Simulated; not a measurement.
# Nd2Rh4, PBE: a self-consistent calculation at fixed positions

Program: an electronic-structure code (development build), plane waves with its own PAW datasets. The cell is disordered. It was generated, and needn't be a real material.

## Input

Lengths are in Å, energies in eV and positions fractional. Keys for the starting density, mixing and convergence are left out.

```yaml
crystal:
  lattice:
    - [4.788149, -0.162482, -0.300652]
    - [0.094897, 4.390221, 0.913163]
    - [0.249652, 0.692742, 5.609222]
  symmetry: { detect: false, time_reversal: true }
  atoms:
    - { symbol: Nd, position: [0.707902, 0.399637, 0.102224], spin: 3.0 }
    - { symbol: Nd, position: [0.070211, 0.993072, 0.897872], spin: 3.0 }
    - { symbol: Rh, position: [0.448991, 0.818285, 0.284161], spin: 1.0 }
    - { symbol: Rh, position: [0.32784, 0.572218, 0.713212], spin: 1.0 }
    - { symbol: Rh, position: [0.51601, 0.120674, 0.57915], spin: 1.0 }
    - { symbol: Rh, position: [0.894365, 0.799783, 0.501779], spin: 1.0 }
kpoints:
  mp_grid: { grid: [4, 4, 4], shift: [0.0, 0.0, 0.5] }
magnetization:
  spin_polarized: true
scf:
  occupations: { method: cold, width: 0.2611 }
  lower_state_search: standard
hamiltonian:
  pseudopotentials: { kind: paw }
  xc: pbe
basis:
  ecutwfc: 420
```

## Result

- Free energy: -40272.6137 eV per cell, -6712.1023 eV per atom (its zero depends on the PAW datasets)
- Energy extrapolated to zero smearing: -40272.6522 eV per cell
- Valence electrons: 96
- k-points at the start of the run: 32
- Spin: collinear
- Total spin moment of the cell: about 5.6 μB

Electrons near each atom are the smooth valence density's integral over a sphere (radii in Å: Nd 1.40, Rh 1.40). The spheres may overlap, only waves up to 11 Å⁻¹ are summed, and the values aren't ionic charges. The spin moments are the program's own, from other spheres that don't overlap.

| Atom | Electrons | Spin moment, μB |
|---|---|---|
| Nd 1 | 11.83 | 3.09 |
| Nd 2 | 11.89 | 3.03 |
| Rh 3 | 16.62 | -0.25 |
| Rh 4 | 16.67 | -0.23 |
| Rh 5 | 16.51 | -0.23 |
| Rh 6 | 16.43 | -0.26 |

Long-wave Fourier components of the smooth valence density, as the integral over the cell of the density times exp(-iG·r), in electrons:

| h k l | d, Å | Re | Im |
|---|---|---|---|
| 0 0 1 | 5.354 | -16.7 | 7.06 |
| 1 0 0 | 4.798 | -16.4 | -1.37 |
| 0 1 0 | 4.245 | 9.18 | 16.4 |
| 0 1 1 | 4.015 | -2.67 | -14.7 |
| 1 0 -1 | 3.600 | -3.88 | -7.61 |
| 1 0 1 | 3.547 | 21.4 | 3.73 |
| 1 -1 0 | 3.209 | -3.08 | -3.60 |
| 1 1 0 | 3.150 | 8.50 | 7.32 |
| 1 -1 -1 | 3.124 | 4.42 | -8.60 |
| 1 1 1 | 3.037 | -4.42 | -15.1 |
| 0 1 -1 | 2.902 | -13.3 | -6.43 |
| 0 1 2 | 2.689 | 0.65 | 2.15 |
| 0 0 2 | 2.677 | 0.56 | -8.50 |
| 1 -1 1 | 2.488 | 1.13 | 7.36 |

This state isn't known to be the ground state. An open f shell has many self-consistent states, and a run often ends in a higher one.
